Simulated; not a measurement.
# F6CaPb, a composed functional: a self-consistent calculation at fixed positions

Program: an electronic-structure code (development build), plane waves with its own PAW datasets. The cell is strained, with displaced atoms. It was generated, and needn't be a real material.

## Input

Lengths are in Å, energies in eV and positions fractional. Keys for the starting density, mixing and convergence are left out.

```yaml
crystal:
  lattice:
    - [-0.001815, 4.212011, 4.197426]
    - [4.250462, -0.017501, 4.213113]
    - [4.226436, 4.203672, 0.006525]
  atoms:
    - { symbol: F, position: [0.745145, 0.245698, 0.252622] }
    - { symbol: F, position: [0.245017, 0.746676, 0.266076] }
    - { symbol: F, position: [0.240455, 0.7545, 0.749601] }
    - { symbol: F, position: [0.745703, 0.251844, 0.76618] }
    - { symbol: F, position: [0.246837, 0.247599, 0.749527] }
    - { symbol: F, position: [0.730697, 0.747415, 0.270858] }
    - { symbol: Ca, position: [0.492148, 0.503221, 0.50502] }
    - { symbol: Pb, position: [0.011473, 0.992751, 0.994334] }
kpoints:
  mp_grid: { grid: [2, 2, 2], shift: [0, 0, 0] }
magnetization:
  spin_polarized: false
scf:
  occupations: { method: fermi_dirac }
hamiltonian:
  pseudopotentials: { kind: paw }
  xc:
    exchange: pbe
    correlation: pbe
    exx: [{ coeff: 0.19, omega: 0.628 }, { coeff: 0.11 }]
basis:
  ecutwfc: 420
```

## Result

The hybrid ran on the mesh above. Its free energy and density were then corrected to a 4×4×4 mesh, by adding the change that a PBE run showed between the two meshes.

- Free energy: -18578.5112 eV per cell, -2322.3139 eV per atom (its zero depends on the PAW datasets)
- Valence electrons: 66
- k-points at the start of the run: 8
- Spin: not polarised

Electrons near each atom are the smooth valence density's integral over a sphere (radii in Å: F 0.96, Ca 1.40, Pb 1.40). The spheres may overlap, only waves up to 11 Å⁻¹ are summed, and the values aren't ionic charges.

| Atom | Electrons |
|---|---|
| F 1 | 6.71 |
| F 2 | 6.74 |
| F 3 | 6.75 |
| F 4 | 6.73 |
| F 5 | 6.75 |
| F 6 | 6.73 |
| Ca 7 | 9.00 |
| Pb 8 | 11.98 |

Long-wave Fourier components of the smooth valence density, as its integral over the cell times exp(-iG·r), in electrons:

| h k l | d, Å | Re | Im |
|---|---|---|---|
| 0 1 0 | 4.894 | 2.86 | 0.59 |
| 1 0 0 | 4.870 | 2.25 | -1.06 |
| 1 1 1 | 4.867 | 3.21 | 0.09 |
| 0 0 1 | 4.857 | 1.71 | 0.59 |
| 0 1 1 | 4.239 | 29.0 | -1.34 |
| 1 0 1 | 4.216 | 29.1 | 1.26 |
| 1 1 0 | 4.202 | 29.0 | -0.14 |
| 1 -1 0 | 2.999 | 1.89 | -0.65 |
| 1 2 1 | 2.992 | 1.92 | -1.24 |
| 1 1 2 | 2.981 | 2.04 | 1.19 |
| 0 1 -1 | 2.980 | 2.02 | -1.84 |
| 1 0 -1 | 2.977 | 1.94 | -0.96 |
| 2 1 1 | 2.973 | 1.91 | 0.11 |
| 0 2 1 | 2.562 | 1.18 | 1.17 |

This state isn't known to be the ground state.
